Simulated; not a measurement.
# Li2AuSn, r2SCAN: a self-consistent calculation at fixed positions

Program: an electronic-structure code (development build), plane waves with its own PAW datasets. The cell is a crystal's, with a point defect. It was generated, and needn't be a real material.

## Input

Lengths are in Å, energies in eV and positions fractional. Keys for the starting density, mixing and convergence are left out.

```yaml
crystal:
  lattice:
    - [-0.06871, 3.397558, 3.245149]
    - [3.196535, 0.00122, 3.175219]
    - [3.211331, 3.342425, -0.013577]
  atoms:
    - { symbol: Li, position: [0.174603, 0.352859, 0.291609] }
    - { symbol: Au, position: [0.531578, 0.507471, 0.436149] }
    - { symbol: Sn, position: [0.058165, 0.060066, 0.997338] }
    - { symbol: Li, position: [0.701257, 0.82894, 0.762974] }
kpoints:
  mp_grid: { grid: [5, 5, 5], shift: [0.0, 0.5, 0.0] }
magnetization:
  spin_polarized: false
scf:
  occupations: { method: fermi_dirac, width: 0.0565 }
  lower_state_search: "off"
hamiltonian:
  pseudopotentials: { kind: paw }
  xc: r2scan
basis:
  ecutwfc: 500
```

## Result

- Free energy: -19613.5678 eV per cell, -4903.3919 eV per atom (its zero depends on the PAW datasets)
- Energy extrapolated to zero smearing: -19613.5594 eV per cell
- Valence electrons: 39
- k-points at the start of the run: 63
- Spin: not polarised

Electrons near each atom are the smooth valence density's integral over a sphere (radii in Å: Li 1.40, Au 1.40, Sn 1.40). The spheres may overlap, only waves up to 11 Å⁻¹ are summed, and the values aren't ionic charges.

| Atom | Electrons |
|---|---|
| Li 1 | 2.99 |
| Au 2 | 17.86 |
| Sn 3 | 12.26 |
| Li 4 | 2.95 |

Long-wave Fourier components of the smooth valence density, as the integral over the cell of the density times exp(-iG·r), in electrons:

| h k l | d, Å | Re | Im |
|---|---|---|---|
| 1 0 0 | 3.854 | -4.30 | -0.58 |
| 0 0 1 | 3.771 | -3.49 | -5.21 |
| 1 1 1 | 3.746 | -6.15 | -8.66 |
| 0 1 0 | 3.744 | -5.13 | -2.74 |
| 1 0 1 | 3.369 | 17.2 | -1.32 |
| 0 1 1 | 3.237 | 17.0 | 3.98 |
| 1 1 0 | 3.216 | 14.6 | -8.16 |
| 1 -1 0 | 2.353 | 17.0 | 1.29 |
| 2 1 1 | 2.346 | 15.0 | -5.88 |
| 1 1 2 | 2.316 | 14.9 | -0.97 |
| 1 0 -1 | 2.311 | 15.6 | -5.60 |
| 0 1 -1 | 2.307 | 16.5 | -7.39 |
| 1 2 1 | 2.253 | 13.0 | -6.92 |
| 2 0 1 | 2.039 | -3.40 | -3.69 |

This state isn't known to be the ground state.
